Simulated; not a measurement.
# Ta4Te4Se4Ga, PBE: a self-consistent calculation at fixed positions

Program: an electronic-structure code (development build), plane waves with its own PAW datasets. The cell matches entry 4000751 of the Crystallography Open Database, at 0.989 times its volume per atom.

## Input

Lengths are in Å, energies in eV and positions fractional. Keys for the starting density, mixing and convergence are left out.

```yaml
crystal:
  lattice:
    - [0.0, 5.400735, 5.400735]
    - [5.400735, 0.0, 5.400735]
    - [5.400735, 5.400735, 0.0]
  atoms:
    - { symbol: Ta, position: [0.5985, 0.5985, 0.5985] }
    - { symbol: Ta, position: [0.2045, 0.5985, 0.5985] }
    - { symbol: Ta, position: [0.5985, 0.5985, 0.2045] }
    - { symbol: Ta, position: [0.5985, 0.2045, 0.5985] }
    - { symbol: Te, position: [0.86367, 0.86367, 0.86367] }
    - { symbol: Te, position: [0.40899, 0.86367, 0.86367] }
    - { symbol: Te, position: [0.86367, 0.86367, 0.40899] }
    - { symbol: Te, position: [0.86367, 0.40899, 0.86367] }
    - { symbol: Se, position: [0.36673, 0.36673, 0.36673] }
    - { symbol: Se, position: [0.89981, 0.36673, 0.36673] }
    - { symbol: Se, position: [0.36673, 0.36673, 0.89981] }
    - { symbol: Se, position: [0.36673, 0.89981, 0.36673] }
    - { symbol: Ga, position: [0.0, 0.0, 0.0] }
kpoints:
  mp_grid: { grid: [3, 3, 3], shift: [0.0, 0.0, 0.0] }
magnetization:
  spin_polarized: false
scf:
  occupations: { method: fermi_dirac }
  lower_state_search: "off"
hamiltonian:
  pseudopotentials: { kind: paw }
  xc: pbe
basis:
  ecutwfc: 420
```

## Result

- Free energy: -93315.6930 eV per cell, -7178.1302 eV per atom (its zero depends on the PAW datasets)
- Energy extrapolated to zero smearing: -93315.5803 eV per cell
- Valence electrons: 193
- k-points at the start of the run: 4
- Spin: not polarised

Electrons near each atom are the smooth valence density's integral over a sphere (radii in Å: Ta 1.40, Te 1.40, Se 1.40, Ga 1.40). The spheres may overlap, only waves up to 11 Å⁻¹ are summed, and the values aren't ionic charges.

| Atom | Electrons |
|---|---|
| Ta 1 | 11.28 |
| Ta 2 | 11.28 |
| Ta 3 | 11.28 |
| Ta 4 | 11.28 |
| Te 5 | 14.28 |
| Te 6 | 14.28 |
| Te 7 | 14.28 |
| Te 8 | 14.28 |
| Se 9 | 15.19 |
| Se 10 | 15.19 |
| Se 11 | 15.19 |
| Se 12 | 15.19 |
| Ga 13 | 12.24 |

Long-wave Fourier components of the smooth valence density, as its integral over the cell times exp(-iG·r), in electrons:

| h k l | d, Å | Re | Im |
|---|---|---|---|
| 0 0 1 | 6.236 | -13.6 | 8.66 |
| 0 1 0 | 6.236 | -13.6 | 8.66 |
| 1 0 0 | 6.236 | -13.6 | 8.66 |
| 1 1 1 | 6.236 | -13.6 | -8.66 |
| 0 1 1 | 5.401 | 11.5 | 0.00 |
| 1 0 1 | 5.401 | 11.5 | 0.00 |
| 1 1 0 | 5.401 | 11.5 | 0.00 |
| 0 1 -1 | 3.819 | 15.1 | 0.00 |
| 1 0 -1 | 3.819 | 15.1 | 0.00 |
| 1 1 2 | 3.819 | 15.1 | 0.00 |
| 1 -1 0 | 3.819 | 15.1 | 0.00 |
| 1 2 1 | 3.819 | 15.1 | 0.00 |
| 2 1 1 | 3.819 | 15.1 | 0.00 |
| 1 1 -1 | 3.257 | 16.8 | -6.82 |

This state isn't known to be the ground state.
